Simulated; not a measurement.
# Pd6Lu2B2, r2SCAN: a self-consistent calculation at fixed positions

Program: an electronic-structure code (development build), plane waves with its own PAW datasets. The cell is strained, with displaced atoms. It was generated, and needn't be a real material.

## Input

Lengths are in Å, energies in eV and positions fractional. Keys for the starting density, mixing and convergence are left out.

```yaml
crystal:
  lattice:
    - [4.144959, 0.065608, -4.084309]
    - [-0.020165, 4.017029, -0.085773]
    - [4.222583, -0.105937, 4.161933]
  atoms:
    - { symbol: Pd, position: [0.248496, 0.505375, 0.727519], spin: 1.0 }
    - { symbol: Pd, position: [0.748316, 0.490946, 0.24377], spin: 1.0 }
    - { symbol: Pd, position: [0.997925, 0.032166, 0.491584], spin: 1.0 }
    - { symbol: Pd, position: [0.502424, 0.007749, 0.027033], spin: 1.0 }
    - { symbol: Pd, position: [0.243211, 0.49767, 0.234345], spin: 1.0 }
    - { symbol: Pd, position: [0.752544, 0.486887, 0.774466], spin: 1.0 }
    - { symbol: Lu, position: [0.018845, 0.985763, 0.000284] }
    - { symbol: Lu, position: [0.483672, 0.969454, 0.467451] }
    - { symbol: B, position: [0.997186, 0.483444, 0.501796] }
    - { symbol: B, position: [0.472962, 0.494838, 0.004289] }
kpoints:
  mp_grid: { grid: [3, 5, 3], shift: [0.5, 0.5, 0.5] }
magnetization:
  spin_polarized: true
scf:
  occupations: { method: fermi_dirac, width: 0.0179 }
hamiltonian:
  pseudopotentials: { kind: paw }
  xc: r2scan
basis:
  ecutwfc: 500
```

## Result

- Free energy: -71719.2451 eV per cell, -7171.9245 eV per atom (its zero depends on the PAW datasets)
- Energy extrapolated to zero smearing: -71719.2425 eV per cell
- Valence electrons: 164
- k-points at the start of the run: 23
- Spin: collinear, with every site's spin moment under 0.01 μB

Electrons near each atom are the smooth valence density's integral over a sphere (radii in Å: Pd 1.40, Lu 1.40, B 1.15). The spheres may overlap, only waves up to 11 Å⁻¹ are summed, and the values aren't ionic charges.

| Atom | Electrons |
|---|---|
| Pd 1 | 17.77 |
| Pd 2 | 17.73 |
| Pd 3 | 17.89 |
| Pd 4 | 17.88 |
| Pd 5 | 17.95 |
| Pd 6 | 17.63 |
| Lu 7 | 22.99 |
| Lu 8 | 23.00 |
| B 9 | 3.70 |
| B 10 | 3.66 |

Long-wave Fourier components of the smooth valence density, as its integral over the cell times exp(-iG·r), in electrons:

| h k l | d, Å | Re | Im |
|---|---|---|---|
| 0 0 1 | 5.925 | 2.66 | -8.38 |
| 1 0 0 | 5.817 | 0.91 | -4.76 |
| 1 0 1 | 4.183 | 7.06 | 8.34 |
| 1 0 -1 | 4.120 | 7.63 | -3.02 |
| 0 1 0 | 4.014 | 7.07 | 0.10 |
| 0 1 -1 | 3.382 | -1.37 | 6.31 |
| 1 1 0 | 3.340 | 1.85 | -7.27 |
| 1 -1 0 | 3.269 | -3.30 | 0.52 |
| 0 1 1 | 3.268 | -0.99 | -6.16 |
| 0 0 2 | 2.963 | 12.7 | 1.08 |
| 1 1 -1 | 2.937 | 14.0 | -0.48 |
| 1 -1 1 | 2.910 | 13.3 | -6.47 |
| 2 0 0 | 2.909 | 12.6 | -1.09 |
| 1 1 1 | 2.883 | 11.7 | 10.4 |

This state isn't known to be the ground state.
